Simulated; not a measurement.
# O2Ba2Si6Y2, LDA with spin-orbit coupling: a self-consistent calculation at fixed positions

Program: an electronic-structure code (development build), plane waves with its own PAW datasets. The cell is a known structure type with other elements put in, at an estimated volume. It was generated, and needn't be a real material.

## Input

Lengths are in Å, energies in eV and positions fractional. Keys for the starting density, mixing and convergence are left out.

```yaml
crystal:
  lattice:
    - [3.921108, 0.0, 0.0]
    - [1.960554, -6.551217, 0.0]
    - [0.0, 0.0, -10.056247]
  atoms:
    - { symbol: O, position: [0.4673, 0.0654, 0.75] }
    - { symbol: O, position: [0.5327, 0.9346, 0.25] }
    - { symbol: Ba, position: [0.74997, 0.50006, 0.75] }
    - { symbol: Ba, position: [0.25003, 0.49994, 0.25] }
    - { symbol: Si, position: [0.3622, 0.2756, 0.94085] }
    - { symbol: Si, position: [0.6378, 0.7244, 0.44085] }
    - { symbol: Si, position: [0.6378, 0.7244, 0.05915] }
    - { symbol: Si, position: [0.3622, 0.2756, 0.55915] }
    - { symbol: "Y", position: [0.0, 0.0, 0.0] }
    - { symbol: "Y", position: [0.0, 0.0, 0.5] }
    - { symbol: Si, position: [0.07094, 0.85812, 0.75] }
    - { symbol: Si, position: [0.92906, 0.14188, 0.25] }
kpoints:
  mp_grid: { grid: [5, 3, 2], shift: [0.0, 0.0, 0.5] }
magnetization:
  noncollinear: true
  spin_orbit: true
scf:
  occupations: { method: fermi_dirac }
hamiltonian:
  pseudopotentials: { kind: paw_fr }
  xc: lda
basis:
  ecutwfc: 420
```

## Result

- Free energy: -23817.4986 eV per cell, -1984.7916 eV per atom (its zero depends on the PAW datasets)
- Energy extrapolated to zero smearing: -23817.3494 eV per cell
- Valence electrons: 78
- k-points at the start of the run: 8
- Spin: spinor wavefunctions, with every site's spin moment under 0.01 μB

Electrons near each atom are the smooth valence density's integral over a sphere (radii in Å: O 0.95, Ba 1.40, Si 1.40, Y 1.40). The spheres may overlap, only waves up to 11 Å⁻¹ are summed, and the values aren't ionic charges.

| Atom | Electrons |
|---|---|
| O 1 | 5.37 |
| O 2 | 5.37 |
| Ba 3 | 7.48 |
| Ba 4 | 7.48 |
| Si 5 | 3.09 |
| Si 6 | 3.09 |
| Si 7 | 3.09 |
| Si 8 | 3.09 |
| Y 9 | 9.22 |
| Y 10 | 9.22 |
| Si 11 | 3.10 |
| Si 12 | 3.10 |

Long-wave Fourier components of the smooth valence density, as its integral over the cell times exp(-iG·r), in electrons:

| h k l | d, Å | Re | Im |
|---|---|---|---|
| 0 1 0 | 6.551 | 15.0 | 0.00 |
| 0 1 1 | 5.489 | 4.04 | 0.00 |
| 0 1 -1 | 5.489 | -4.04 | 0.00 |
| 0 0 2 | 5.028 | -4.82 | 0.00 |
| 0 1 2 | 3.989 | 12.0 | 0.00 |
| 0 1 -2 | 3.989 | 12.0 | 0.00 |
| 1 0 0 | 3.756 | 2.34 | 0.00 |
| 1 1 0 | 3.756 | 2.35 | 0.00 |
| 1 0 1 | 3.519 | -3.78 | 0.00 |
| 1 0 -1 | 3.519 | 3.78 | 0.00 |
| 1 1 1 | 3.519 | 3.78 | 0.00 |
| 1 1 -1 | 3.519 | -3.78 | 0.00 |
| 0 2 0 | 3.276 | 20.1 | 0.00 |
| 0 2 1 | 3.115 | 3.63 | 0.00 |

This state isn't known to be the ground state.
